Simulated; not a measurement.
# Se2FeK, a composed functional: a self-consistent calculation at fixed positions

Program: an electronic-structure code (development build), plane waves with its own PAW datasets. The cell is a known structure type with other elements put in, at an estimated volume. It was generated, and needn't be a real material.

## Input

Lengths are in Å, energies in eV and positions fractional. Keys for the starting density, mixing and convergence are left out.

```yaml
crystal:
  lattice:
    - [0.0, 3.767169, 0.0]
    - [3.262776, -1.883585, 0.0]
    - [-1.086029, 1.883585, -7.32602]
  atoms:
    - { symbol: Se, position: [0.77273, 0.72715, 0.18169], spin: 0.0 }
    - { symbol: Se, position: [0.22727, 0.27285, 0.81831], spin: 0.0 }
    - { symbol: Fe, position: [0.5, 0.0, 0.0], spin: 4.0 }
    - { symbol: K, position: [0.0, 0.5, 0.5], spin: 0.0 }
kpoints:
  mp_grid: { grid: [3, 3, 2], shift: [0, 0, 0] }
magnetization:
  spin_polarized: true
scf:
  occupations: { method: fermi_dirac }
hamiltonian:
  pseudopotentials: { kind: paw }
  xc: { exchange: pbe, correlation: pbe, exx: { coeff: 0.14 } }
basis:
  ecutwfc: 420
```

## Result

The hybrid ran on the mesh above. Its free energy and density were then corrected to a 6×6×3 mesh, by adding the change that a PBE run showed between the two meshes.

- Free energy: -16959.9829 eV per cell, -4239.9957 eV per atom (its zero depends on the PAW datasets)
- Valence electrons: 57
- k-points at the start of the run: 10
- Spin: collinear
- Total spin moment of the cell: about 2.9 μB

Electrons near each atom are the smooth valence density's integral over a sphere (radii in Å: Se 1.40, Fe 1.40, K 1.40). The spheres may overlap, only waves up to 11 Å⁻¹ are summed, and the values aren't ionic charges. The spin moments are the program's own, from other spheres that don't overlap.

| Atom | Electrons | Spin moment, μB |
|---|---|---|
| Se 1 | 15.08 | -0.09 |
| Se 2 | 15.08 | -0.09 |
| Fe 3 | 15.39 | 3.10 |
| K 4 | 7.93 | 0.02 |

Long-wave Fourier components of the smooth valence density, as the integral over the cell of the density times exp(-iG·r), in electrons:

| h k l | d, Å | Re | Im |
|---|---|---|---|
| 0 0 1 | 7.326 | 19.4 | 0.00 |
| 0 0 2 | 3.663 | 2.29 | 0.00 |
| 0 1 0 | 3.228 | 3.17 | 0.00 |
| 1 0 0 | 3.227 | -3.13 | 0.00 |
| 1 -1 1 | 3.227 | -3.20 | 0.00 |
| 1 0 1 | 3.128 | 4.72 | 0.00 |
| 1 -1 0 | 3.128 | 4.68 | 0.00 |
| 0 1 -1 | 3.128 | -4.65 | 0.00 |
| 0 1 1 | 2.806 | 33.2 | 0.00 |
| 1 0 -1 | 2.805 | -33.1 | 0.00 |
| 1 -1 2 | 2.805 | -33.2 | 0.00 |
| 1 0 2 | 2.620 | 6.97 | 0.00 |
| 1 -1 -1 | 2.620 | 6.92 | 0.00 |
| 0 1 -2 | 2.620 | -6.86 | 0.00 |

This state isn't known to be the ground state. The atoms' spin moments are those before the correction to the finer mesh.
